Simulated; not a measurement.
# CsInMo2O8, a composed functional: a self-consistent calculation at fixed positions

Program: an electronic-structure code (development build), plane waves with its own PAW datasets. The cell is a known structure type with other elements put in, at an estimated volume. It was generated, and needn't be a real material.

## Input

Lengths are in Å, energies in eV and positions fractional. Keys for the starting density, mixing and convergence are left out.

```yaml
crystal:
  lattice:
    - [5.69862867, 0.0, 0.0]
    - [-2.84931433, 4.93516011, 0.0]
    - [0.0, 0.0, 8.25074391]
  atoms:
    - { symbol: Cs, position: [0.0, 0.0, 0.0] }
    - { symbol: In, position: [0.0, 0.0, 0.5] }
    - { symbol: Mo, position: [0.3333, 0.6667, 0.70401] }
    - { symbol: Mo, position: [0.6667, 0.3333, 0.29599] }
    - { symbol: O, position: [0.3333, 0.6667, 0.9182] }
    - { symbol: O, position: [0.6667, 0.3333, 0.0818] }
    - { symbol: O, position: [0.1585, 0.317, 0.6377] }
    - { symbol: O, position: [0.683, 0.8415, 0.6377] }
    - { symbol: O, position: [0.1585, 0.8415, 0.6377] }
    - { symbol: O, position: [0.317, 0.1585, 0.3623] }
    - { symbol: O, position: [0.8415, 0.683, 0.3623] }
    - { symbol: O, position: [0.8415, 0.1585, 0.3623] }
kpoints:
  mp_grid: { grid: [4, 4, 2], shift: [0.0, 0.0, 0.0] }
magnetization:
  spin_polarized: false
scf:
  occupations: { method: fermi_dirac, width: 0.0541 }
  lower_state_search: "off"
hamiltonian:
  pseudopotentials: { kind: paw }
  xc: { exchange: rpw86, correlation: lda }
basis:
  ecutwfc: 420
```

## Result

- Free energy: -26229.9439 eV per cell, -2185.8287 eV per atom (its zero depends on the PAW datasets)
- Energy extrapolated to zero smearing: -26229.9439 eV per cell
- Valence electrons: 98
- k-points at the start of the run: 14
- Spin: not polarised

Electrons near each atom are the smooth valence density's integral over a sphere (radii in Å: Cs 1.40, In 1.40, Mo 1.40, O 0.95). The spheres may overlap, only waves up to 11 Å⁻¹ are summed, and the values aren't ionic charges.

| Atom | Electrons |
|---|---|
| Cs 1 | 6.67 |
| In 2 | 12.79 |
| Mo 3 | 14.00 |
| Mo 4 | 14.00 |
| O 5 | 5.68 |
| O 6 | 5.68 |
| O 7 | 5.83 |
| O 8 | 5.83 |
| O 9 | 5.83 |
| O 10 | 5.83 |
| O 11 | 5.83 |
| O 12 | 5.83 |

Long-wave Fourier components of the smooth valence density, as its integral over the cell times exp(-iG·r), in electrons:

| h k l | d, Å | Re | Im |
|---|---|---|---|
| 0 0 1 | 8.251 | -23.8 | 0.00 |
| 0 1 0 | 4.935 | 7.24 | 0.00 |
| 1 0 0 | 4.935 | 7.24 | 0.00 |
| 1 -1 0 | 4.935 | 7.22 | 0.00 |
| 0 1 1 | 4.235 | -37.7 | 0.00 |
| 0 1 -1 | 4.235 | 16.0 | 0.00 |
| 1 0 1 | 4.235 | 16.0 | 0.00 |
| 1 0 -1 | 4.235 | -37.7 | 0.00 |
| 1 -1 1 | 4.235 | -37.7 | 0.00 |
| 1 -1 -1 | 4.235 | 15.9 | 0.00 |
| 0 0 2 | 4.125 | -1.51 | 0.00 |
| 0 1 2 | 3.165 | 21.9 | 0.00 |
| 0 1 -2 | 3.165 | 6.64 | 0.00 |
| 1 0 2 | 3.165 | 6.64 | 0.00 |

This state isn't known to be the ground state.
